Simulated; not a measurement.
# Cd4Tl4Zr4, r2SCAN: a self-consistent calculation at fixed positions

Program: an electronic-structure code (development build), plane waves with its own PAW datasets. The cell is a known structure type with other elements put in, at an estimated volume, with no exact symmetry. It was generated, and needn't be a real material.

## Input

Lengths are in Å, energies in eV and positions fractional. Keys for the starting density, mixing and convergence are left out.

```yaml
crystal:
  lattice:
    - [8.27959945, 0.34149026, 0.00303242]
    - [0.20400933, 4.28951474, 0.0349491]
    - [0.00315793, 0.06091241, 8.42408304]
  atoms:
    - { symbol: Cd, position: [0.838448, 0.76056, 0.409699] }
    - { symbol: Cd, position: [0.653984, 0.240114, 0.914723] }
    - { symbol: Cd, position: [0.339014, 0.746668, 0.087993] }
    - { symbol: Cd, position: [0.158145, 0.255815, 0.589702] }
    - { symbol: Tl, position: [0.492708, 0.751658, 0.672319] }
    - { symbol: Tl, position: [0.004107, 0.256469, 0.166037] }
    - { symbol: Tl, position: [0.999982, 0.748536, 0.821872] }
    - { symbol: Tl, position: [0.496338, 0.246451, 0.325752] }
    - { symbol: Zr, position: [0.691556, 0.743065, 0.097463] }
    - { symbol: Zr, position: [0.803583, 0.220575, 0.589129] }
    - { symbol: Zr, position: [0.192286, 0.747582, 0.400692] }
    - { symbol: Zr, position: [0.304466, 0.234515, 0.896263] }
kpoints:
  mp_grid: { grid: [2, 4, 2], shift: [0.0, 0.5, 0.0] }
magnetization:
  spin_polarized: false
scf:
  occupations: { method: fermi_dirac }
  lower_state_search: "off"
hamiltonian:
  pseudopotentials: { kind: paw }
  xc: r2scan
basis:
  ecutwfc: 500
```

## Result

- Free energy: -95681.5835 eV per cell, -7973.4653 eV per atom (its zero depends on the PAW datasets)
- Energy extrapolated to zero smearing: -95681.4241 eV per cell
- Valence electrons: 180
- k-points at the start of the run: 8
- Spin: not polarised

Electrons near each atom are the smooth valence density's integral over a sphere (radii in Å: Cd 1.40, Tl 1.40, Zr 1.40). The spheres may overlap, only waves up to 11 Å⁻¹ are summed, and the values aren't ionic charges.

| Atom | Electrons |
|---|---|
| Cd 1 | 19.06 |
| Cd 2 | 19.02 |
| Cd 3 | 19.02 |
| Cd 4 | 19.03 |
| Tl 5 | 11.29 |
| Tl 6 | 11.29 |
| Tl 7 | 11.30 |
| Tl 8 | 11.30 |
| Zr 9 | 9.95 |
| Zr 10 | 9.96 |
| Zr 11 | 9.93 |
| Zr 12 | 9.95 |

Long-wave Fourier components of the smooth valence density, as its integral over the cell times exp(-iG·r), in electrons:

| h k l | d, Å | Re | Im |
|---|---|---|---|
| 0 0 1 | 8.423 | 0.08 | -0.20 |
| 1 0 0 | 8.254 | -0.55 | -1.35 |
| 1 0 -1 | 5.896 | -24.9 | -0.55 |
| 1 0 1 | 5.894 | -22.3 | -0.30 |
| 0 1 0 | 4.277 | 2.82 | 0.18 |
| 0 0 2 | 4.212 | 18.8 | -0.52 |
| 2 0 0 | 4.127 | -13.9 | -0.67 |
| 1 1 0 | 3.943 | -0.93 | 3.20 |
| 0 1 1 | 3.837 | 17.9 | 0.98 |
| 0 1 -1 | 3.790 | -19.7 | -1.73 |
| 1 0 -2 | 3.752 | 20.4 | 2.79 |
| 1 0 2 | 3.751 | -20.9 | 1.18 |
| 2 0 -1 | 3.707 | -16.6 | -2.49 |
| 2 0 1 | 3.706 | 18.7 | -0.19 |

This state isn't known to be the ground state.
